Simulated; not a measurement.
# Ni2Se3Li, PBEsol: a self-consistent calculation at fixed positions

Program: an electronic-structure code (development build), plane waves with its own PAW datasets. The cell is a crystal's, with a point defect. It was generated, and needn't be a real material.

## Input

Lengths are in Å, energies in eV and positions fractional. Keys for the starting density, mixing and convergence are left out.

```yaml
crystal:
  lattice:
    - [4.641271, 0.012984, -0.034291]
    - [0.015714, 5.80745, 0.056936]
    - [-0.025998, 0.035666, 3.603302]
  atoms:
    - { symbol: Ni, position: [0.992444, 0.030045, 0.97994], spin: 2, spin_axis: [-0.75489, 0.27746, 0.59428] }
    - { symbol: Ni, position: [0.514479, 0.501988, 0.490349], spin: 2, spin_axis: [0.39186, -0.84754, 0.35795] }
    - { symbol: Se, position: [0.195064, 0.357395, 0.998604] }
    - { symbol: Se, position: [0.785514, 0.631697, 0.983856] }
    - { symbol: Se, position: [0.713779, 0.154132, 0.51588] }
    - { symbol: Li, position: [0.272839, 0.873857, 0.536187] }
kpoints:
  mp_grid: { grid: [4, 3, 5], shift: [0.5, 0.0, 0.0] }
magnetization:
  noncollinear: true
  spin_orbit: false
scf:
  occupations: { method: fermi_dirac }
hamiltonian:
  pseudopotentials: { kind: paw }
  xc: pbesol
total_charge: -1
basis:
  ecutwfc: 420
```

## Result

- Free energy: -28075.0051 eV per cell, -4679.1675 eV per atom (its zero depends on the PAW datasets)
- Energy extrapolated to zero smearing: -28074.9480 eV per cell
- Valence electrons: 88
- k-points at the start of the run: 30
- Spin: spinor wavefunctions, with every site's spin moment under 0.01 μB

Electrons near each atom are the smooth valence density's integral over a sphere (radii in Å: Ni 1.38, Se 1.40, Li 1.40). The spheres may overlap, only waves up to 11 Å⁻¹ are summed, and the values aren't ionic charges.

| Atom | Electrons |
|---|---|
| Ni 1 | 18.23 |
| Ni 2 | 18.16 |
| Se 3 | 15.41 |
| Se 4 | 15.27 |
| Se 5 | 15.43 |
| Li 6 | 2.98 |

Long-wave Fourier components of the smooth valence density, as its integral over the cell times exp(-iG·r), in electrons:

| h k l | d, Å | Re | Im |
|---|---|---|---|
| 0 1 0 | 5.806 | -8.88 | -13.5 |
| 1 0 0 | 4.641 | 4.12 | 13.4 |
| 1 1 0 | 3.635 | 16.8 | 1.57 |
| 1 -1 0 | 3.615 | 29.3 | 5.88 |
| 0 0 1 | 3.603 | 9.82 | 3.95 |
| 0 1 1 | 3.089 | 5.61 | 7.17 |
| 0 1 -1 | 3.034 | 5.22 | 1.80 |
| 0 2 0 | 2.903 | 18.9 | -13.7 |
| 1 0 -1 | 2.866 | 36.5 | -11.3 |
| 1 0 1 | 2.826 | 33.1 | -6.28 |
| 1 -1 -1 | 2.583 | 20.4 | 1.44 |
| 1 1 1 | 2.560 | -24.9 | -7.15 |
| 1 1 -1 | 2.558 | -25.3 | -8.71 |
| 1 -1 1 | 2.522 | 20.4 | 1.83 |

This state isn't known to be the ground state.
